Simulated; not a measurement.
# Lu4B8P8As, a composed functional: a self-consistent calculation at fixed positions

Program: an electronic-structure code (development build), plane waves with its own PAW datasets. The cell is a crystal's, with a point defect. It was generated, and needn't be a real material.

## Input

Lengths are in Å, energies in eV and positions fractional. Keys for the starting density, mixing and convergence are left out.

```yaml
crystal:
  lattice:
    - [6.073918, -0.013681, 0.008108]
    - [-0.013681, 6.150566, 0.050648]
    - [0.010505, 0.06562, 7.90709]
  atoms:
    - { symbol: Lu, position: [0.010263, 0.996247, 0.999773] }
    - { symbol: Lu, position: [0.001916, 0.992977, 0.489478] }
    - { symbol: Lu, position: [0.500944, 0.486872, 0.01003] }
    - { symbol: Lu, position: [0.50062, 0.495771, 0.498926] }
    - { symbol: B, position: [0.363702, 0.871442, 0.249139] }
    - { symbol: B, position: [0.370654, 0.853255, 0.751524] }
    - { symbol: B, position: [0.133392, 0.373598, 0.255161] }
    - { symbol: B, position: [0.131212, 0.361141, 0.747985] }
    - { symbol: B, position: [0.620019, 0.123025, 0.240757] }
    - { symbol: B, position: [0.648036, 0.138669, 0.749043] }
    - { symbol: B, position: [0.854188, 0.63099, 0.250736] }
    - { symbol: B, position: [0.857595, 0.630944, 0.754769] }
    - { symbol: P, position: [0.176536, 0.655653, 0.244379] }
    - { symbol: P, position: [0.167575, 0.657951, 0.755948] }
    - { symbol: P, position: [0.340256, 0.157784, 0.256228] }
    - { symbol: P, position: [0.335694, 0.16295, 0.759449] }
    - { symbol: P, position: [0.838531, 0.346814, 0.255768] }
    - { symbol: P, position: [0.842868, 0.336133, 0.747601] }
    - { symbol: P, position: [0.66969, 0.8357, 0.260186] }
    - { symbol: P, position: [0.658147, 0.847031, 0.747855] }
    - { symbol: As, position: [0.001069, 0.504761, 0.53507] }
kpoints:
  mp_grid: { grid: [3, 3, 3], shift: [0.0, 0.5, 0.0] }
magnetization:
  spin_polarized: false
scf:
  occupations: { method: fermi_dirac }
  lower_state_search: "off"
hamiltonian:
  pseudopotentials: { kind: paw }
  xc: { exchange: rpbe, correlation: pbe }
basis:
  ecutwfc: 420
```

## Result

- Free energy: -71157.5450 eV per cell, -3388.4545 eV per atom (its zero depends on the PAW datasets)
- Energy extrapolated to zero smearing: -71157.3992 eV per cell
- Valence electrons: 179
- k-points at the start of the run: 14
- Spin: not polarised

Electrons near each atom are the smooth valence density's integral over a sphere (radii in Å: Lu 1.40, B 1.15, P 1.39, As 1.40). The spheres may overlap, only waves up to 11 Å⁻¹ are summed, and the values aren't ionic charges.

| Atom | Electrons |
|---|---|
| Lu 1 | 22.77 |
| Lu 2 | 22.84 |
| Lu 3 | 22.79 |
| Lu 4 | 22.83 |
| B 5 | 3.58 |
| B 6 | 3.59 |
| B 7 | 3.62 |
| B 8 | 3.85 |
| B 9 | 3.53 |
| B 10 | 3.59 |
| B 11 | 3.64 |
| B 12 | 3.60 |
| P 13 | 5.62 |
| P 14 | 5.79 |
| P 15 | 5.72 |
| P 16 | 5.42 |
| P 17 | 5.61 |
| P 18 | 6.07 |
| P 19 | 5.66 |
| P 20 | 5.64 |
| As 21 | 14.99 |

Long-wave Fourier components of the smooth valence density, as its integral over the cell times exp(-iG·r), in electrons:

| h k l | d, Å | Re | Im |
|---|---|---|---|
| 0 0 1 | 7.906 | -13.6 | -0.09 |
| 0 1 0 | 6.150 | -13.6 | -0.50 |
| 1 0 0 | 6.074 | 12.8 | -1.60 |
| 0 1 1 | 4.894 | 12.7 | -4.36 |
| 1 0 1 | 4.823 | -12.4 | 1.76 |
| 0 1 -1 | 4.816 | 12.1 | 0.62 |
| 1 0 -1 | 4.810 | -12.0 | -4.72 |
| 1 -1 0 | 4.331 | 54.5 | -4.85 |
| 1 1 0 | 4.312 | 54.5 | 1.86 |
| 0 0 2 | 3.953 | 50.9 | -3.54 |
| 1 -1 -1 | 3.814 | 11.7 | 3.42 |
| 1 1 1 | 3.807 | 11.4 | -4.85 |
| 1 -1 1 | 3.783 | 9.82 | -7.07 |
| 1 1 -1 | 3.764 | 11.1 | 4.01 |

This state isn't known to be the ground state.
